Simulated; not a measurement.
# O3GeSr, PBEsol: a self-consistent calculation at fixed positions

Program: an electronic-structure code (development build), plane waves with its own PAW datasets. The cell is a known structure type with other elements put in, at an estimated volume. It was generated, and needn't be a real material.

## Input

Lengths are in Å, energies in eV and positions fractional. Keys for the starting density, mixing and convergence are left out.

```yaml
crystal:
  lattice:
    - [3.882153, 0.0, 0.0]
    - [0.0, 3.882153, 0.0]
    - [0.0, 0.0, 3.882153]
  atoms:
    - { symbol: O, position: [0.5, 0.0, 0.0] }
    - { symbol: O, position: [0.0, 0.5, 0.0] }
    - { symbol: O, position: [0.0, 0.0, 0.5] }
    - { symbol: Ge, position: [0.0, 0.0, 0.0] }
    - { symbol: Sr, position: [0.5, 0.5, 0.5] }
kpoints:
  mp_grid: { grid: [5, 5, 5], shift: [0.0, 0.0, 0.0] }
magnetization:
  spin_polarized: false
scf:
  occupations: { method: gaussian, width: 0.217 }
  lower_state_search: "off"
hamiltonian:
  pseudopotentials: { kind: paw }
  xc: pbesol
basis:
  ecutwfc: 420
```

## Result

- Free energy: -9432.0554 eV per cell, -1886.4111 eV per atom (its zero depends on the PAW datasets)
- Energy extrapolated to zero smearing: -9432.0525 eV per cell
- Valence electrons: 42
- k-points at the start of the run: 10
- Spin: not polarised

Electrons near each atom are the smooth valence density's integral over a sphere (radii in Å: O 0.95, Ge 1.40, Sr 1.40). The spheres may overlap, only waves up to 11 Å⁻¹ are summed, and the values aren't ionic charges.

| Atom | Electrons |
|---|---|
| O 1 | 5.71 |
| O 2 | 5.71 |
| O 3 | 5.71 |
| Ge 4 | 14.05 |
| Sr 5 | 8.07 |

Long-wave Fourier components of the smooth valence density, as its integral over the cell times exp(-iG·r), in electrons:

| h k l | d, Å | Re | Im |
|---|---|---|---|
| 0 0 1 | 3.882 | 9.75 | 0.00 |
| 0 1 0 | 3.882 | 9.75 | 0.00 |
| 1 0 0 | 3.882 | 9.75 | 0.00 |
| 0 1 1 | 2.745 | 8.87 | 0.00 |
| 0 1 -1 | 2.745 | 8.87 | 0.00 |
| 1 0 1 | 2.745 | 8.87 | 0.00 |
| 1 0 -1 | 2.745 | 8.87 | 0.00 |
| 1 1 0 | 2.745 | 8.87 | 0.00 |
| 1 -1 0 | 2.745 | 8.87 | 0.00 |
| 1 1 1 | 2.241 | -5.50 | 0.00 |
| 1 1 -1 | 2.241 | -5.50 | 0.00 |
| 1 -1 1 | 2.241 | -5.50 | 0.00 |
| 1 -1 -1 | 2.241 | -5.50 | 0.00 |
| 0 0 2 | 1.941 | 17.9 | 0.00 |

This state isn't known to be the ground state.
